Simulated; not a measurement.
# I2CeAl2, PBE: a self-consistent calculation at fixed positions

Program: an electronic-structure code (development build), plane waves with its own PAW datasets. The cell is a known structure type with other elements put in, at an estimated volume. It was generated, and needn't be a real material.

## Input

Lengths are in Å, energies in eV and positions fractional. Keys for the starting density, mixing and convergence are left out.

```yaml
crystal:
  lattice:
    - [0.0, 4.982314, 0.0]
    - [4.982314, 0.0, 0.0]
    - [2.491157, 2.491157, -6.48137]
  atoms:
    - { symbol: I, position: [0.3798, 0.3798, 0.2404] }
    - { symbol: I, position: [0.6202, 0.6202, 0.7596] }
    - { symbol: Ce, position: [0.0, 0.0, 0.0] }
    - { symbol: Al, position: [0.75, 0.25, 0.5] }
    - { symbol: Al, position: [0.25, 0.75, 0.5] }
kpoints:
  mp_grid: { grid: [4, 4, 3], shift: [0.0, 0.0, 0.5] }
magnetization:
  spin_polarized: false
scf:
  occupations: { method: fermi_dirac, width: 0.0122 }
  lower_state_search: "off"
hamiltonian:
  pseudopotentials: { kind: paw }
  xc: pbe
basis:
  ecutwfc: 420
```

## Result

- Free energy: -22673.5863 eV per cell, -4534.7173 eV per atom (its zero depends on the PAW datasets)
- Energy extrapolated to zero smearing: -22673.5791 eV per cell
- Valence electrons: 52
- k-points at the start of the run: 17
- Spin: not polarised

Electrons near each atom are the smooth valence density's integral over a sphere (radii in Å: I 1.40, Ce 1.40, Al 1.40). The spheres may overlap, only waves up to 11 Å⁻¹ are summed, and the values aren't ionic charges.

| Atom | Electrons |
|---|---|
| I 1 | 15.09 |
| I 2 | 15.09 |
| Ce 3 | 9.20 |
| Al 4 | 1.77 |
| Al 5 | 1.77 |

Long-wave Fourier components of the smooth valence density, as its integral over the cell times exp(-iG·r), in electrons:

| h k l | d, Å | Re | Im |
|---|---|---|---|
| 0 0 1 | 6.481 | 6.91 | 0.00 |
| 0 1 0 | 4.651 | -11.8 | 0.00 |
| 0 1 1 | 4.651 | -11.8 | 0.00 |
| 1 0 0 | 4.651 | -11.8 | 0.00 |
| 1 0 1 | 4.651 | -11.8 | 0.00 |
| 1 1 1 | 3.523 | 26.9 | 0.00 |
| 1 -1 0 | 3.523 | 26.9 | 0.00 |
| 0 1 2 | 3.264 | 18.9 | 0.00 |
| 0 1 -1 | 3.264 | 19.0 | 0.00 |
| 1 0 2 | 3.264 | 18.9 | 0.00 |
| 1 0 -1 | 3.264 | 19.0 | 0.00 |
| 0 0 2 | 3.241 | -15.0 | 0.00 |
| 1 1 0 | 3.095 | 7.10 | 0.00 |
| 1 1 2 | 3.095 | 7.10 | 0.00 |

This state isn't known to be the ground state.
